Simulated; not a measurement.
# Fe2Ti4O10, BLYP: a self-consistent calculation at fixed positions

Program: an electronic-structure code (development build), plane waves with its own PAW datasets. The cell is strained, with displaced atoms. It was generated, and needn't be a real material.

## Input

Lengths are in Å, energies in eV and positions fractional. Keys for the starting density, mixing and convergence are left out.

```yaml
crystal:
  lattice:
    - [3.819435, -0.013285, 0.021746]
    - [1.92707, -4.992234, -0.032204]
    - [-0.058436, -0.088622, -10.27999]
  atoms:
    - { symbol: Fe, position: [0.183845, 0.620557, 0.744586] }
    - { symbol: Fe, position: [0.808434, 0.366619, 0.252848] }
    - { symbol: Ti, position: [0.1233, 0.731882, 0.43705] }
    - { symbol: Ti, position: [0.890148, 0.247854, 0.931353] }
    - { symbol: Ti, position: [0.845189, 0.26789, 0.576359] }
    - { symbol: Ti, position: [0.156337, 0.7323, 0.070687] }
    - { symbol: O, position: [0.787367, 0.415089, 0.750063] }
    - { symbol: O, position: [0.194589, 0.591368, 0.244897] }
    - { symbol: O, position: [0.034597, 0.898755, 0.890633] }
    - { symbol: O, position: [0.957072, 0.093704, 0.385908] }
    - { symbol: O, position: [0.96456, 0.085964, 0.115976] }
    - { symbol: O, position: [0.058127, 0.896589, 0.611404] }
    - { symbol: O, position: [0.305914, 0.380475, 0.936778] }
    - { symbol: O, position: [0.688289, 0.609349, 0.445222] }
    - { symbol: O, position: [0.679595, 0.618534, 0.061921] }
    - { symbol: O, position: [0.319819, 0.36516, 0.560292] }
kpoints:
  mp_grid: { grid: [5, 4, 2], shift: [0.5, 0.5, 0.0] }
magnetization:
  spin_polarized: false
scf:
  occupations: { method: fermi_dirac }
  lower_state_search: "off"
hamiltonian:
  pseudopotentials: { kind: paw }
  xc: blyp
basis:
  ecutwfc: 420
```

## Result

- Free energy: -24708.0868 eV per cell, -1544.2554 eV per atom (its zero depends on the PAW datasets)
- Energy extrapolated to zero smearing: -24707.8921 eV per cell
- Valence electrons: 140
- k-points at the start of the run: 20
- Spin: not polarised

Electrons near each atom are the smooth valence density's integral over a sphere (radii in Å: Fe 1.40, Ti 1.40, O 0.95). The spheres may overlap, only waves up to 11 Å⁻¹ are summed, and the values aren't ionic charges.

| Atom | Electrons |
|---|---|
| Fe 1 | 15.58 |
| Fe 2 | 15.57 |
| Ti 3 | 11.56 |
| Ti 4 | 11.68 |
| Ti 5 | 11.72 |
| Ti 6 | 11.93 |
| O 7 | 5.70 |
| O 8 | 5.67 |
| O 9 | 5.74 |
| O 10 | 5.70 |
| O 11 | 5.72 |
| O 12 | 5.75 |
| O 13 | 5.70 |
| O 14 | 5.71 |
| O 15 | 5.71 |
| O 16 | 5.73 |

Long-wave Fourier components of the smooth valence density, as its integral over the cell times exp(-iG·r), in electrons:

| h k l | d, Å | Re | Im |
|---|---|---|---|
| 0 0 1 | 10.278 | -0.71 | 0.68 |
| 0 0 2 | 5.139 | 5.28 | -2.26 |
| 0 1 0 | 4.985 | -29.4 | -0.57 |
| 0 1 1 | 4.516 | 0.80 | -0.70 |
| 0 1 -1 | 4.455 | 2.16 | 1.18 |
| 0 1 2 | 3.610 | 17.7 | 2.70 |
| 1 1 0 | 3.575 | 46.5 | 0.84 |
| 1 0 0 | 3.558 | 44.3 | -0.67 |
| 0 1 -2 | 3.548 | 14.3 | 0.40 |
| 0 0 3 | 3.426 | 0.64 | 1.18 |
| 1 1 -1 | 3.381 | 14.2 | -0.17 |
| 1 0 -1 | 3.380 | -12.5 | -2.22 |
| 1 1 1 | 3.372 | -14.2 | -2.86 |
| 1 0 1 | 3.345 | 13.4 | -1.68 |

This state isn't known to be the ground state.
